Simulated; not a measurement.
# La2Si4Rh4, r2SCAN: a self-consistent calculation at fixed positions

Program: an electronic-structure code (development build), plane waves with its own PAW datasets. The cell is a slab in vacuum. It was generated, and needn't be a real material.

## Input

Lengths are in Å, energies in eV and positions fractional. Keys for the starting density, mixing and convergence are left out.

```yaml
crystal:
  lattice:
    - [4.206986, 0.0, 0.0]
    - [0.057997, -4.202967, 0.0]
    - [0.0, 0.0, 25.77536278]
  atoms:
    - { symbol: La, position: [0.409823, 0.509955, 0.46650509] }
    - { symbol: La, position: [0.970196, 0.077625, 0.67022773] }
    - { symbol: Si, position: [0.45262, 0.439859, 0.32977227] }
    - { symbol: Si, position: [0.951072, 0.031118, 0.52457792] }
    - { symbol: Si, position: [0.954432, 0.984798, 0.42322512] }
    - { symbol: Si, position: [0.440163, 0.58195, 0.61458348] }
    - { symbol: Rh, position: [0.486542, 0.96477, 0.37136939] }
    - { symbol: Rh, position: [0.944022, 0.589679, 0.56872096] }
    - { symbol: Rh, position: [0.918839, 0.420577, 0.3759161] }
    - { symbol: Rh, position: [0.391564, 0.087148, 0.56402942] }
kpoints:
  mp_grid: { grid: [4, 4, 1], shift: [0.5, 0.0, 0.0] }
magnetization:
  spin_polarized: false
scf:
  occupations: { method: fermi_dirac, width: 0.0417 }
  lower_state_search: "off"
hamiltonian:
  pseudopotentials: { kind: paw }
  xc: r2scan
efield:
  axis: 3
  dipole_correction: true
basis:
  ecutwfc: 500
```

## Result

- Free energy: -40752.7757 eV per cell, -4075.2776 eV per atom (its zero depends on the PAW datasets)
- Energy extrapolated to zero smearing: -40752.7522 eV per cell
- Valence electrons: 106
- k-points at the start of the run: 8
- Spin: not polarised

Electrons near each atom are the smooth valence density's integral over a sphere (radii in Å: La 1.40, Si 1.40, Rh 1.40). The spheres may overlap, only waves up to 11 Å⁻¹ are summed, and the values aren't ionic charges.

| Atom | Electrons |
|---|---|
| La 1 | 8.24 |
| La 2 | 8.12 |
| Si 3 | 3.57 |
| Si 4 | 4.16 |
| Si 5 | 3.83 |
| Si 6 | 3.57 |
| Rh 7 | 16.50 |
| Rh 8 | 16.59 |
| Rh 9 | 16.57 |
| Rh 10 | 16.60 |

Long-wave Fourier components of the smooth valence density, as its integral over the cell times exp(-iG·r), in electrons:

| h k l | d, Å | Re | Im |
|---|---|---|---|
| 0 0 1 | 25.775 | -82.5 | -5.27 |
| 0 0 2 | 12.888 | 29.7 | 5.42 |
| 0 0 3 | 8.592 | 16.7 | 3.46 |
| 0 0 4 | 6.444 | -34.3 | -19.8 |
| 0 0 5 | 5.155 | 26.5 | 34.5 |
| 0 0 6 | 4.296 | -11.3 | -36.3 |
| 1 0 0 | 4.207 | 1.32 | -0.85 |
| 0 1 0 | 4.203 | 0.96 | -5.58 |
| 1 0 1 | 4.152 | 3.60 | 10.7 |
| 1 0 -1 | 4.152 | -3.75 | -6.34 |
| 0 1 1 | 4.148 | -0.34 | 7.36 |
| 0 1 -1 | 4.148 | 2.28 | -0.96 |
| 1 0 2 | 3.999 | -8.39 | -14.3 |
| 1 0 -2 | 3.999 | 3.86 | 4.13 |

This state isn't known to be the ground state.
